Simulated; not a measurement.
# O6Ti2Ni2, r2SCAN: a self-consistent calculation at fixed positions

Program: an electronic-structure code (development build), plane waves with its own PAW datasets. The cell matches entry 1535271 of the Crystallography Open Database, at 1.015 times its volume per atom.

## Input

Lengths are in Å, energies in eV and positions fractional. Keys for the starting density, mixing and convergence are left out.

```yaml
crystal:
  lattice:
    - [2.341689, -4.486858, 0.0]
    - [0.0, 2.854488, -4.179392]
    - [3.127749, 4.486858, 0.0]
  atoms:
    - { symbol: O, position: [0.53, 0.785, 0.67] }
    - { symbol: O, position: [0.215, 0.075, 0.67] }
    - { symbol: O, position: [0.925, 0.47, 0.67] }
    - { symbol: O, position: [0.47, 0.215, 0.33] }
    - { symbol: O, position: [0.785, 0.925, 0.33] }
    - { symbol: O, position: [0.075, 0.53, 0.33] }
    - { symbol: Ti, position: [0.142, 0.858, 0.426] }
    - { symbol: Ti, position: [0.858, 0.142, 0.574] }
    - { symbol: Ni, position: [0.352, 0.648, 0.056] }
    - { symbol: Ni, position: [0.648, 0.352, 0.944] }
kpoints:
  mp_grid: { grid: [4, 4, 4], shift: [0.0, 0.0, 0.0] }
magnetization:
  spin_polarized: false
scf:
  occupations: { method: fermi_dirac }
  lower_state_search: "off"
hamiltonian:
  pseudopotentials: { kind: paw }
  xc: r2scan
basis:
  ecutwfc: 500
```

## Result

- Free energy: -20111.3502 eV per cell, -2011.1350 eV per atom (its zero depends on the PAW datasets)
- Energy extrapolated to zero smearing: -20111.1988 eV per cell
- Valence electrons: 96
- k-points at the start of the run: 14
- Spin: not polarised

Electrons near each atom are the smooth valence density's integral over a sphere (radii in Å: O 0.95, Ti 1.40, Ni 1.38). The spheres may overlap, only waves up to 11 Å⁻¹ are summed, and the values aren't ionic charges.

| Atom | Electrons |
|---|---|
| O 1 | 5.81 |
| O 2 | 5.81 |
| O 3 | 5.81 |
| O 4 | 5.81 |
| O 5 | 5.81 |
| O 6 | 5.81 |
| Ti 7 | 13.22 |
| Ti 8 | 13.22 |
| Ni 9 | 17.08 |
| Ni 10 | 17.08 |

Long-wave Fourier components of the smooth valence density, as its integral over the cell times exp(-iG·r), in electrons:

| h k l | d, Å | Re | Im |
|---|---|---|---|
| 0 0 1 | 4.623 | -2.82 | 0.00 |
| 0 1 0 | 4.179 | -5.89 | 0.00 |
| 1 0 0 | 4.179 | -5.89 | 0.00 |
| 1 -1 -1 | 4.179 | -5.89 | 0.00 |
| 1 0 -1 | 3.705 | -15.5 | 0.00 |
| 0 1 1 | 3.705 | -15.5 | 0.00 |
| 1 -1 0 | 3.705 | -15.5 | 0.00 |
| 0 1 -1 | 2.720 | -31.8 | 0.00 |
| 1 -1 -2 | 2.720 | -31.8 | 0.00 |
| 1 0 1 | 2.720 | -31.8 | 0.00 |
| 1 1 0 | 2.531 | 25.7 | 0.00 |
| 1 -2 -1 | 2.531 | 25.7 | 0.00 |
| 2 -1 -1 | 2.531 | 25.7 | 0.00 |
| 1 0 -2 | 2.344 | 0.11 | 0.00 |

This state isn't known to be the ground state.
